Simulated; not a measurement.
# Rb3Te8Ag3, PBEsol: a self-consistent calculation at fixed positions

Program: an electronic-structure code (development build), plane waves with its own PAW datasets. The system is an isolated atom, molecule or cluster in a periodic box.

## Input

Lengths are in Å, energies in eV and positions fractional. Keys for the starting density, mixing and convergence are left out.

```yaml
crystal:
  lattice:
    - [17.575086, 0.0, 0.0]
    - [0.0, 16.877562, 0.0]
    - [0.0, 0.0, 17.452843]
  atoms:
    - { symbol: Rb, position: [0.703760935, 0.580982545, 0.576419918] }
    - { symbol: Te, position: [0.568609458, 0.516145789, 0.701686021] }
    - { symbol: Te, position: [0.661097907, 0.472962584, 0.41571849] }
    - { symbol: Rb, position: [0.498061635, 0.500465933, 0.52012992] }
    - { symbol: Te, position: [0.363797897, 0.433452783, 0.644561221] }
    - { symbol: Te, position: [0.456631122, 0.389688469, 0.360206221] }
    - { symbol: Te, position: [0.540087738, 0.308482185, 0.627284945] }
    - { symbol: Ag, position: [0.562683034, 0.482137634, 0.298313979] }
    - { symbol: Te, position: [0.400110085, 0.652905439, 0.666703242] }
    - { symbol: Rb, position: [0.296239065, 0.416448175, 0.466199517] }
    - { symbol: Te, position: [0.557602227, 0.691517815, 0.489849545] }
    - { symbol: Ag, position: [0.619161517, 0.620702796, 0.373096993] }
    - { symbol: Te, position: [0.35422819, 0.608791608, 0.43433382] }
    - { symbol: Ag, position: [0.413189137, 0.538275512, 0.318718565] }
kpoints:
  mp_grid: { grid: [1, 1, 1], shift: [0.0, 0.0, 0.0] }
magnetization:
  spin_polarized: false
scf:
  occupations: { method: fermi_dirac }
  lower_state_search: "off"
hamiltonian:
  pseudopotentials: { kind: paw }
  xc: pbesol
basis:
  ecutwfc: 420
```

## Result

- Free energy: -87421.5576 eV per cell, -6244.3970 eV per atom (its zero depends on the PAW datasets)
- Energy extrapolated to zero smearing: -87421.0984 eV per cell
- Valence electrons: 212
- k-points at the start of the run: 1
- Spin: not polarised

Electrons near each atom are the smooth valence density's integral over a sphere (radii in Å: Rb 1.40, Te 1.40, Ag 1.40). The spheres may overlap, only waves up to 11 Å⁻¹ are summed, and the values aren't ionic charges.

| Atom | Electrons |
|---|---|
| Rb 1 | 7.46 |
| Te 2 | 13.89 |
| Te 3 | 14.07 |
| Rb 4 | 7.52 |
| Te 5 | 13.89 |
| Te 6 | 14.08 |
| Te 7 | 13.83 |
| Ag 8 | 18.02 |
| Te 9 | 13.81 |
| Rb 10 | 7.47 |
| Te 11 | 14.01 |
| Ag 12 | 18.02 |
| Te 13 | 14.03 |
| Ag 14 | 18.04 |

Long-wave Fourier components of the smooth valence density, as its integral over the cell times exp(-iG·r), in electrons:

| h k l | d, Å | Re | Im |
|---|---|---|---|
| 1 0 0 | 17.575 | -161 | 1.60 |
| 0 0 1 | 17.453 | -138 | -20.0 |
| 0 1 0 | 16.878 | -164 | 20.4 |
| 1 0 1 | 12.384 | 110 | 14.0 |
| 1 0 -1 | 12.384 | 92.1 | -17.7 |
| 1 1 0 | 12.173 | 117 | -14.1 |
| 1 -1 0 | 12.173 | 128 | 12.3 |
| 0 1 1 | 12.133 | 110 | 7.54 |
| 0 1 -1 | 12.133 | 95.7 | -42.4 |
| 1 1 1 | 9.985 | -78.1 | -3.34 |
| 1 1 -1 | 9.985 | -54.1 | 27.8 |
| 1 -1 1 | 9.985 | -79.9 | -37.9 |
| 1 -1 -1 | 9.985 | -78.4 | 13.6 |
| 2 0 0 | 8.787 | 56.2 | -5.20 |

This state isn't known to be the ground state.
